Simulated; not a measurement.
# La2Co2AlC, r2SCAN: a self-consistent calculation at fixed positions

Program: an electronic-structure code (development build), plane waves with its own PAW datasets. The cell is a slab in vacuum. It was generated, and needn't be a real material.

## Input

Lengths are in Å, energies in eV and positions fractional. Keys for the starting density, mixing and convergence are left out.

```yaml
crystal:
  lattice:
    - [4.206853, 0.0, 0.0]
    - [2.100954, -5.508875, 0.0]
    - [0.0, 0.0, 21.13879056]
  atoms:
    - { symbol: La, position: [0.347355, 0.241683, 0.40210437] }
    - { symbol: La, position: [0.911321, 0.130459, 0.56044642] }
    - { symbol: Co, position: [0.043069, 0.832107, 0.4290306] }
    - { symbol: Co, position: [0.182775, 0.492316, 0.53625516] }
    - { symbol: Al, position: [0.64732, 0.650865, 0.49205132] }
    - { symbol: C, position: [0.33372, 0.313846, 0.59789563] }
kpoints:
  mp_grid: { grid: [5, 3, 1], shift: [0.5, 0.5, 0.0] }
magnetization:
  spin_polarized: false
scf:
  occupations: { method: fermi_dirac, width: 0.0352 }
  lower_state_search: "off"
hamiltonian:
  pseudopotentials: { kind: paw }
  xc: r2scan
efield:
  axis: 3
  dipole_correction: true
basis:
  ecutwfc: 500
```

## Result

- Free energy: -23580.1372 eV per cell, -3930.0229 eV per atom (its zero depends on the PAW datasets)
- Energy extrapolated to zero smearing: -23580.1285 eV per cell
- Valence electrons: 63
- k-points at the start of the run: 8
- Spin: not polarised

Electrons near each atom are the smooth valence density's integral over a sphere (radii in Å: La 1.40, Co 1.39, Al 1.40, C 1.06). The spheres may overlap, only waves up to 11 Å⁻¹ are summed, and the values aren't ionic charges.

| Atom | Electrons |
|---|---|
| La 1 | 8.13 |
| La 2 | 8.25 |
| Co 3 | 16.30 |
| Co 4 | 17.34 |
| Al 5 | 2.07 |
| C 6 | 3.85 |

Long-wave Fourier components of the smooth valence density, as its integral over the cell times exp(-iG·r), in electrons:

| h k l | d, Å | Re | Im |
|---|---|---|---|
| 0 0 1 | 21.139 | -56.6 | -3.50 |
| 0 0 2 | 10.569 | 39.8 | 4.76 |
| 0 0 3 | 7.046 | -18.8 | -2.87 |
| 0 1 0 | 5.509 | -4.63 | -2.26 |
| 0 1 1 | 5.331 | 10.9 | -4.84 |
| 0 1 -1 | 5.331 | -0.56 | 7.04 |
| 0 0 4 | 5.285 | -0.10 | -1.53 |
| 0 1 2 | 4.885 | -17.2 | 12.3 |
| 0 1 -2 | 4.885 | 4.08 | -9.21 |
| 0 1 3 | 4.340 | 22.2 | -17.6 |
| 0 1 -3 | 4.340 | -5.60 | 9.94 |
| 0 0 5 | 4.228 | 12.9 | 6.98 |
| 1 0 0 | 3.931 | 18.9 | -19.9 |
| 1 1 0 | 3.929 | 2.12 | 25.4 |

This state isn't known to be the ground state.
